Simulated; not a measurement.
# Zn4Pd4, PBEsol: a self-consistent calculation at fixed positions

Program: an electronic-structure code (development build), plane waves with its own PAW datasets. The cell is strained, with displaced atoms. It was generated, and needn't be a real material.

## Input

Lengths are in Å, energies in eV and positions fractional. Keys for the starting density, mixing and convergence are left out.

```yaml
crystal:
  lattice:
    - [3.988338, 0.002871, -0.006078]
    - [0.002871, 3.978448, 0.018549]
    - [-0.00992, 0.030275, 6.461068]
  atoms:
    - { symbol: Zn, position: [0.996317, 0.44878, 0.242317] }
    - { symbol: Zn, position: [0.013379, 0.492831, 0.750466] }
    - { symbol: Zn, position: [0.498635, 0.026573, 0.218417] }
    - { symbol: Zn, position: [0.535423, 0.958065, 0.74026] }
    - { symbol: Pd, position: [0.041262, 0.022743, 0.998261] }
    - { symbol: Pd, position: [0.952231, 0.975693, 0.481517] }
    - { symbol: Pd, position: [0.516964, 0.537411, 0.968251] }
    - { symbol: Pd, position: [0.468438, 0.504729, 0.48587] }
kpoints:
  mp_grid: { grid: [5, 5, 3], shift: [0.0, 0.0, 0.0] }
magnetization:
  spin_polarized: false
scf:
  occupations: { method: cold, width: 0.066 }
  lower_state_search: "off"
hamiltonian:
  pseudopotentials: { kind: paw }
  xc: pbesol
basis:
  ecutwfc: 420
```

## Result

- Free energy: -40753.2522 eV per cell, -5094.1565 eV per atom (its zero depends on the PAW datasets)
- Energy extrapolated to zero smearing: -40753.2513 eV per cell
- Valence electrons: 120
- k-points at the start of the run: 38
- Spin: not polarised

Electrons near each atom are the smooth valence density's integral over a sphere (radii in Å: Zn 1.40, Pd 1.40). The spheres may overlap, only waves up to 11 Å⁻¹ are summed, and the values aren't ionic charges.

| Atom | Electrons |
|---|---|
| Zn 1 | 11.89 |
| Zn 2 | 11.79 |
| Zn 3 | 11.87 |
| Zn 4 | 11.98 |
| Pd 5 | 17.72 |
| Pd 6 | 17.60 |
| Pd 7 | 17.74 |
| Pd 8 | 17.59 |

Long-wave Fourier components of the smooth valence density, as its integral over the cell times exp(-iG·r), in electrons:

| h k l | d, Å | Re | Im |
|---|---|---|---|
| 0 0 1 | 6.461 | 1.89 | 0.28 |
| 1 0 0 | 3.988 | -0.54 | 0.74 |
| 0 1 0 | 3.978 | 0.12 | 1.22 |
| 0 1 1 | 3.402 | -5.15 | -4.95 |
| 1 0 -1 | 3.398 | 0.59 | -0.67 |
| 1 0 1 | 3.389 | -1.64 | -5.97 |
| 0 1 -1 | 3.373 | 7.97 | 1.37 |
| 0 0 2 | 3.230 | 13.5 | 4.82 |
| 1 1 0 | 2.819 | 9.43 | -2.86 |
| 1 -1 0 | 2.815 | 12.5 | 10.1 |
| 1 -1 -1 | 2.589 | 2.20 | -4.49 |
| 1 1 1 | 2.588 | -1.73 | -14.0 |
| 1 1 -1 | 2.579 | -1.71 | -12.7 |
| 1 -1 1 | 2.572 | -4.83 | -3.62 |

This state isn't known to be the ground state.
